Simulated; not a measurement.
# Hg, r2SCAN: a self-consistent calculation at fixed positions

Program: an electronic-structure code (development build), plane waves with its own PAW datasets. The system is an isolated atom, molecule or cluster in a periodic box.

## Input

Lengths are in Å, energies in eV and positions fractional. Keys for the starting density, mixing and convergence are left out.

```yaml
crystal:
  lattice:
    - [9.481145, 0.0, 0.0]
    - [0.0, 9.750672, 0.0]
    - [0.0, 0.0, 8.675013]
  atoms:
    - { symbol: Hg, position: [0.798397, 0.339267, 0.762188] }
kpoints:
  mp_grid: { grid: [1, 1, 1], shift: [0.0, 0.0, 0.0] }
magnetization:
  spin_polarized: false
scf:
  occupations: { method: fermi_dirac }
  lower_state_search: "off"
hamiltonian:
  pseudopotentials: { kind: paw }
  xc: r2scan
basis:
  ecutwfc: 500
```

## Result

- Free energy: -13827.3610 eV per cell, -13827.3610 eV per atom (its zero depends on the PAW datasets)
- Energy extrapolated to zero smearing: -13827.3610 eV per cell
- Valence electrons: 20
- k-points at the start of the run: 1
- Spin: not polarised

Electrons near each atom are the smooth valence density's integral over a sphere (radii in Å: Hg 1.40). The spheres may overlap, only waves up to 11 Å⁻¹ are summed, and the values aren't ionic charges.

| Atom | Electrons |
|---|---|
| Hg 1 | 18.50 |

Long-wave Fourier components of the smooth valence density, as its integral over the cell times exp(-iG·r), in electrons:

| h k l | d, Å | Re | Im |
|---|---|---|---|
| 0 1 0 | 9.751 | -10.1 | -16.1 |
| 1 0 0 | 9.481 | 5.68 | 18.1 |
| 0 0 1 | 8.675 | 1.44 | 18.7 |
| 1 1 0 | 6.798 | 11.7 | -13.8 |
| 1 -1 0 | 6.798 | -17.5 | -4.59 |
| 0 1 1 | 6.481 | 14.4 | -10.7 |
| 0 1 -1 | 6.481 | -15.9 | 8.34 |
| 1 0 1 | 6.400 | -16.6 | 6.64 |
| 1 0 -1 | 6.400 | 17.4 | -4.03 |
| 1 1 1 | 5.351 | 13.8 | 10.0 |
| 1 1 -1 | 5.351 | -12.1 | -12.0 |
| 1 -1 1 | 5.351 | 3.06 | -16.8 |
| 1 -1 -1 | 5.351 | -5.58 | 16.1 |
| 0 2 0 | 4.875 | -7.18 | 14.9 |

This state isn't known to be the ground state.
